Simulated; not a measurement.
# B2YCo3, PBE with spin-orbit coupling: a self-consistent calculation at fixed positions

Program: an electronic-structure code (development build), plane waves with its own PAW datasets. The cell is a known structure type with other elements put in, then strained and with its atoms displaced. It was generated, and needn't be a real material.

## Input

Lengths are in Å, energies in eV and positions fractional. Keys for the starting density, mixing and convergence are left out.

```yaml
crystal:
  lattice:
    - [2.587808, 4.176318, 0.023127]
    - [2.623529, -4.196965, 0.007862]
    - [0.002036, -0.005111, -2.866166]
  atoms:
    - { symbol: B, position: [0.318865, 0.645148, 0.005122] }
    - { symbol: B, position: [0.687807, 0.335837, 0.98754] }
    - { symbol: "Y", position: [0.006801, 0.983679, 0.975008] }
    - { symbol: Co, position: [0.478009, 0.984209, 0.469572], spin: 3, spin_axis: [0.00071, -0.00178, -1.0] }
    - { symbol: Co, position: [0.990648, 0.506974, 0.494815], spin: 3, spin_axis: [0.00071, -0.00178, -1.0] }
    - { symbol: Co, position: [0.477809, 0.511697, 0.456563], spin: 3, spin_axis: [0.00071, -0.00178, -1.0] }
kpoints:
  mp_grid: { grid: [4, 4, 6], shift: [0.5, 0.5, 0.5] }
magnetization:
  noncollinear: true
  spin_orbit: true
scf:
  occupations: { method: fermi_dirac }
hamiltonian:
  pseudopotentials: { kind: paw_fr }
  xc: pbe
basis:
  ecutwfc: 420
```

## Result

- Free energy: -19542.4724 eV per cell, -3257.0787 eV per atom (its zero depends on the PAW datasets)
- Energy extrapolated to zero smearing: -19542.4173 eV per cell
- Valence electrons: 68
- k-points at the start of the run: 96
- Spin: spinor wavefunctions, with every site's spin moment under 0.01 μB

Electrons near each atom are the smooth valence density's integral over a sphere (radii in Å: B 1.15, Y 1.40, Co 1.39). The spheres may overlap, only waves up to 11 Å⁻¹ are summed, and the values aren't ionic charges.

| Atom | Electrons |
|---|---|
| B 1 | 3.49 |
| B 2 | 3.12 |
| Y 3 | 9.21 |
| Co 4 | 17.40 |
| Co 5 | 17.67 |
| Co 6 | 17.67 |

Long-wave Fourier components of the smooth valence density, as its integral over the cell times exp(-iG·r), in electrons:

| h k l | d, Å | Re | Im |
|---|---|---|---|
| 0 1 0 | 4.441 | -9.57 | 3.84 |
| 1 0 0 | 4.408 | -8.56 | -3.51 |
| 1 -1 0 | 4.186 | -9.62 | 0.14 |
| 0 0 1 | 2.866 | -28.7 | -5.28 |
| 1 1 0 | 2.606 | -4.95 | -1.83 |
| 1 -2 0 | 2.469 | -5.14 | -2.19 |
| 2 -1 0 | 2.452 | -4.82 | -4.73 |
| 0 1 -1 | 2.411 | 13.2 | -3.86 |
| 1 0 -1 | 2.410 | 14.2 | -3.16 |
| 0 1 1 | 2.405 | 14.2 | -0.15 |
| 1 0 1 | 2.396 | 12.6 | 7.46 |
| 1 -1 -1 | 2.369 | 13.4 | -1.24 |
| 1 -1 1 | 2.361 | 14.8 | -1.02 |
| 0 2 0 | 2.220 | 33.6 | 0.21 |

This state isn't known to be the ground state.
